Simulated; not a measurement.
# Zr3Ba3O9, r2SCAN: a self-consistent calculation at fixed positions

Program: an electronic-structure code (development build), plane waves with its own PAW datasets. The cell is a slab in vacuum. It was generated, and needn't be a real material.

## Input

Lengths are in Å, energies in eV and positions fractional. Keys for the starting density, mixing and convergence are left out.

```yaml
crystal:
  lattice:
    - [4.110039, 0.0, 0.0]
    - [-0.038328, -5.855426, 0.0]
    - [0.0, 0.0, 18.395224]
  atoms:
    - { symbol: Zr, position: [0.991959, 0.133699, 0.019405] }
    - { symbol: Zr, position: [0.057253, 0.653371, 0.19762] }
    - { symbol: Zr, position: [0.986973, 0.121189, 0.346284] }
    - { symbol: Ba, position: [0.547254, 0.582971, 0.038654] }
    - { symbol: Ba, position: [0.499463, 0.109599, 0.200551] }
    - { symbol: Ba, position: [0.501794, 0.668164, 0.336223] }
    - { symbol: O, position: [0.453878, 0.161698, 0.036351] }
    - { symbol: O, position: [0.498905, 0.665985, 0.211312] }
    - { symbol: O, position: [0.489834, 0.138071, 0.355471] }
    - { symbol: O, position: [0.074492, 0.369832, 0.094003] }
    - { symbol: O, position: [0.04932, 0.892467, 0.276991] }
    - { symbol: O, position: [0.942584, 0.364392, 0.434247] }
    - { symbol: O, position: [0.014908, 0.868226, 0.122349] }
    - { symbol: O, position: [0.013414, 0.393542, 0.254549] }
    - { symbol: O, position: [0.053352, 0.86923, 0.412653] }
kpoints:
  mp_grid: { grid: [5, 3, 1], shift: [0.5, 0.5, 0.0] }
magnetization:
  spin_polarized: false
scf:
  occupations: { method: fermi_dirac, width: 0.0385 }
  lower_state_search: "off"
hamiltonian:
  pseudopotentials: { kind: paw }
  xc: r2scan
basis:
  ecutwfc: 500
```

## Result

- Free energy: -35607.4596 eV per cell, -2373.8306 eV per atom (its zero depends on the PAW datasets)
- Energy extrapolated to zero smearing: -35607.4146 eV per cell
- Valence electrons: 120
- k-points at the start of the run: 8
- Spin: not polarised

Electrons near each atom are the smooth valence density's integral over a sphere (radii in Å: Zr 1.40, Ba 1.40, O 0.95). The spheres may overlap, only waves up to 11 Å⁻¹ are summed, and the values aren't ionic charges.

| Atom | Electrons |
|---|---|
| Zr 1 | 10.28 |
| Zr 2 | 11.40 |
| Zr 3 | 10.89 |
| Ba 4 | 7.43 |
| Ba 5 | 7.44 |
| Ba 6 | 7.52 |
| O 7 | 5.79 |
| O 8 | 5.92 |
| O 9 | 5.74 |
| O 10 | 5.74 |
| O 11 | 5.95 |
| O 12 | 5.36 |
| O 13 | 5.78 |
| O 14 | 5.84 |
| O 15 | 5.59 |

Long-wave Fourier components of the smooth valence density, as its integral over the cell times exp(-iG·r), in electrons:

| h k l | d, Å | Re | Im |
|---|---|---|---|
| 0 0 1 | 18.395 | 16.8 | -78.5 |
| 0 0 2 | 9.198 | -8.95 | 0.26 |
| 0 0 3 | 6.132 | 19.7 | -13.3 |
| 0 1 0 | 5.855 | 7.34 | -4.81 |
| 0 1 1 | 5.580 | 1.28 | -7.10 |
| 0 1 -1 | 5.580 | -7.26 | 0.51 |
| 0 1 2 | 4.939 | 8.07 | -6.45 |
| 0 1 -2 | 4.939 | -3.52 | -25.5 |
| 0 0 4 | 4.599 | 3.60 | -6.59 |
| 0 1 3 | 4.235 | 1.83 | -21.1 |
| 0 1 -3 | 4.235 | 24.1 | -10.6 |
| 1 0 0 | 4.110 | 21.5 | -6.90 |
| 1 0 1 | 4.011 | -9.10 | -16.8 |
| 1 0 -1 | 4.011 | 3.10 | 10.9 |

This state isn't known to be the ground state.
